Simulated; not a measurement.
# Y2As4Ag2, PBE: a self-consistent calculation at fixed positions

Program: an electronic-structure code (development build), plane waves with its own PAW datasets. The cell is a known structure type with other elements put in, then strained and with its atoms displaced. It was generated, and needn't be a real material.

## Input

Lengths are in Å, energies in eV and positions fractional. Keys for the starting density, mixing and convergence are left out.

```yaml
crystal:
  lattice:
    - [3.996984, -0.021358, -0.001129]
    - [-0.021358, 4.074336, -0.016754]
    - [-0.00287, -0.042578, 10.258155]
  atoms:
    - { symbol: "Y", position: [0.277446, 0.208557, 0.228336] }
    - { symbol: "Y", position: [0.678309, 0.769416, 0.768677] }
    - { symbol: As, position: [0.732227, 0.186446, 0.014573] }
    - { symbol: As, position: [0.239846, 0.791301, 0.986992] }
    - { symbol: As, position: [0.762641, 0.680242, 0.335586] }
    - { symbol: As, position: [0.248391, 0.184917, 0.660007] }
    - { symbol: Ag, position: [0.736755, 0.212481, 0.526547] }
    - { symbol: Ag, position: [0.274872, 0.768239, 0.496585] }
kpoints:
  mp_grid: { grid: [5, 5, 2], shift: [0.5, 0.5, 0.0] }
magnetization:
  spin_polarized: false
scf:
  occupations: { method: cold, width: 0.0159 }
  lower_state_search: "off"
hamiltonian:
  pseudopotentials: { kind: paw }
  xc: pbe
basis:
  ecutwfc: 420
```

## Result

- Free energy: -42307.3594 eV per cell, -5288.4199 eV per atom (its zero depends on the PAW datasets)
- Energy extrapolated to zero smearing: -42307.3595 eV per cell
- Valence electrons: 120
- k-points at the start of the run: 26
- Spin: not polarised

Electrons near each atom are the smooth valence density's integral over a sphere (radii in Å: Y 1.40, As 1.40, Ag 1.40). The spheres may overlap, only waves up to 11 Å⁻¹ are summed, and the values aren't ionic charges.

| Atom | Electrons |
|---|---|
| Y 1 | 8.83 |
| Y 2 | 8.90 |
| As 3 | 14.04 |
| As 4 | 14.05 |
| As 5 | 14.17 |
| As 6 | 14.50 |
| Ag 7 | 18.39 |
| Ag 8 | 18.36 |

Long-wave Fourier components of the smooth valence density, as its integral over the cell times exp(-iG·r), in electrons:

| h k l | d, Å | Re | Im |
|---|---|---|---|
| 0 0 1 | 10.258 | -20.1 | 2.31 |
| 0 0 2 | 5.129 | 29.5 | -5.51 |
| 0 1 0 | 4.074 | 15.3 | 0.92 |
| 1 0 0 | 3.997 | -7.31 | -0.53 |
| 0 1 -1 | 3.797 | -3.18 | -7.38 |
| 0 1 1 | 3.776 | 8.65 | 7.84 |
| 1 0 -1 | 3.725 | -4.81 | 2.49 |
| 1 0 1 | 3.723 | 8.55 | -2.29 |
| 0 0 3 | 3.419 | 12.4 | 6.21 |
| 0 1 -2 | 3.203 | 37.3 | 10.1 |
| 0 1 2 | 3.177 | -18.6 | -8.30 |
| 1 0 -2 | 3.154 | 12.0 | -1.69 |
| 1 0 2 | 3.152 | -13.5 | 0.17 |
| 1 -1 0 | 2.868 | -16.8 | -6.00 |

This state isn't known to be the ground state.
